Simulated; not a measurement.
# VF4, HSE06: a self-consistent calculation at fixed positions

Program: an electronic-structure code (development build), plane waves with its own PAW datasets. The cell is a known structure type with other elements put in, then strained and with its atoms displaced. It was generated, and needn't be a real material.

## Input

Lengths are in Å, energies in eV and positions fractional. Keys for the starting density, mixing and convergence are left out.

```yaml
crystal:
  lattice:
    - [0.011081, 4.110658, 0.04901]
    - [3.634991, 0.011081, 0.037899]
    - [1.785323, 2.012099, -4.172349]
  atoms:
    - { symbol: V, position: [0.01683, 0.007103, 0.992713], spin: 2.0 }
    - { symbol: F, position: [0.521547, 0.995214, 0.950025], spin: 0.0 }
    - { symbol: F, position: [0.009929, 0.547143, 0.0217], spin: 0.0 }
    - { symbol: F, position: [0.260425, 0.238935, 0.484538], spin: 0.0 }
    - { symbol: F, position: [0.713816, 0.819354, 0.451386], spin: 0.0 }
kpoints:
  mp_grid: { grid: [3, 3, 3], shift: [0, 0, 0] }
magnetization:
  spin_polarized: true
scf:
  occupations: { method: cold, width: 0.0148 }
hamiltonian:
  pseudopotentials: { kind: paw }
  xc: hse06
basis:
  ecutwfc: 420
```

## Result

The hybrid ran on the mesh above. Its free energy and density were then corrected to a 5×5×4 mesh, by adding the change that a PBE run showed between the two meshes.

- Free energy: -6143.9962 eV per cell, -1228.7992 eV per atom (its zero depends on the PAW datasets)
- Valence electrons: 41
- k-points at the start of the run: 14
- Spin: collinear
- Total spin moment of the cell: about 1.0 μB

Electrons near each atom are the smooth valence density's integral over a sphere (radii in Å: V 1.40, F 0.96). The spheres may overlap, only waves up to 11 Å⁻¹ are summed, and the values aren't ionic charges. The spin moments are the program's own, from other spheres that don't overlap.

| Atom | Electrons | Spin moment, μB |
|---|---|---|
| V 1 | 12.98 | 0.77 |
| F 2 | 6.71 | 0.00 |
| F 3 | 6.90 | 0.04 |
| F 4 | 6.62 | -0.07 |
| F 5 | 6.62 | -0.08 |

Long-wave Fourier components of the smooth valence density, as the integral over the cell of the density times exp(-iG·r), in electrons:

| h k l | d, Å | Re | Im |
|---|---|---|---|
| 0 0 1 | 4.214 | 9.36 | -0.99 |
| 1 0 0 | 3.729 | 7.21 | -0.68 |
| 1 0 1 | 3.660 | 11.7 | -1.91 |
| 0 1 0 | 3.361 | 11.7 | 0.96 |
| 0 1 1 | 3.314 | 7.05 | 4.41 |
| 1 1 1 | 2.730 | 8.10 | 1.67 |
| 1 -1 0 | 2.715 | 6.49 | 1.62 |
| 1 0 -1 | 2.345 | 7.34 | 1.31 |
| 1 1 0 | 2.323 | -11.4 | 2.09 |
| 1 0 2 | 2.295 | 3.97 | -5.30 |
| 1 -1 -1 | 2.284 | -10.5 | -0.81 |
| 1 -1 1 | 2.281 | -9.57 | -4.81 |
| 1 1 2 | 2.260 | -9.65 | -2.57 |
| 0 1 -1 | 2.244 | 3.30 | 0.14 |

This state isn't known to be the ground state. The atoms' spin moments are those before the correction to the finer mesh. A hybrid can settle in a wrong state on a partly filled d or f shell, so these values are doubtful.
